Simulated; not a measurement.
# Gd2N2, r2SCAN with spin-orbit coupling: a self-consistent calculation at fixed positions

Program: an electronic-structure code (development build), plane waves with its own PAW datasets. The cell matches entry 9008638 of the Crystallography Open Database, at 0.993 times its volume per atom.

## Input

Lengths are in Å, energies in eV and positions fractional. Keys for the starting density, mixing and convergence are left out.

```yaml
crystal:
  lattice:
    - [2.49355, 4.9871, 2.49355]
    - [2.49355, 0.0, 2.49355]
    - [-2.49355, 0.0, 2.49355]
  atoms:
    - { symbol: Gd, position: [0.0, 0.0, 0.0], spin: 7, spin_axis: [-0.70711, 0.0, 0.70711] }
    - { symbol: Gd, position: [0.5, 0.0, 0.5], spin: 7, spin_axis: [-0.70711, 0.0, 0.70711] }
    - { symbol: "N", position: [0.0, 0.5, 0.5] }
    - { symbol: "N", position: [0.5, 0.5, 0.0] }
kpoints:
  mp_grid: { grid: [4, 6, 5], shift: [0.0, 0.5, 0.0] }
magnetization:
  noncollinear: true
  spin_orbit: true
scf:
  occupations: { method: cold, width: 0.256 }
hamiltonian:
  pseudopotentials: { kind: paw_fr }
  xc: r2scan
basis:
  ecutwfc: 500
```

## Result

- Free energy: -19431.4897 eV per cell, -4857.8724 eV per atom (its zero depends on the PAW datasets)
- Energy extrapolated to zero smearing: -19431.4929 eV per cell
- Valence electrons: 46
- k-points at the start of the run: 36
- Spin: spinor wavefunctions
- Total spin moment of the cell: about (-9.8, 0.0, 9.8) μB

Electrons near each atom are the smooth valence density's integral over a sphere (radii in Å: Gd 1.40, N 1.02). The spheres may overlap, only waves up to 11 Å⁻¹ are summed, and the values aren't ionic charges. The spin moments are the program's own, under a smooth weight round each atom that overlaps its neighbours', so an atom can show some of a neighbour's spin and they needn't add up to the total.

| Atom | Electrons | Spin moment (x, y, z), μB |
|---|---|---|
| Gd 1 | 15.80 | -4.74, 0.00, 4.74 |
| Gd 2 | 15.80 | -4.74, 0.00, 4.74 |
| N 3 | 4.84 | 0.00, 0.00, 0.00 |
| N 4 | 4.84 | 0.00, 0.00, 0.00 |

Long-wave Fourier components of the smooth valence density, as its integral over the cell times exp(-iG·r), in electrons:

| h k l | d, Å | Re | Im |
|---|---|---|---|
| 0 1 0 | 2.879 | 13.3 | 0.00 |
| 1 0 1 | 2.879 | 13.3 | 0.00 |
| 2 1 0 | 2.879 | 13.3 | 0.00 |
| 1 0 -1 | 2.879 | 13.3 | 0.00 |
| 1 1 1 | 2.494 | 23.4 | 0.00 |
| 1 1 -1 | 2.494 | 23.4 | 0.00 |
| 2 0 0 | 2.494 | 23.3 | 0.00 |
| 1 -1 1 | 1.763 | 13.4 | 0.00 |
| 0 0 2 | 1.763 | 13.4 | 0.00 |
| 1 -1 -1 | 1.763 | 13.4 | 0.00 |
| 2 2 0 | 1.763 | 13.4 | 0.00 |
| 3 1 1 | 1.763 | 13.4 | 0.00 |
| 3 1 -1 | 1.763 | 13.4 | 0.00 |
| 1 2 -1 | 1.504 | 5.33 | 0.00 |

This state isn't known to be the ground state.
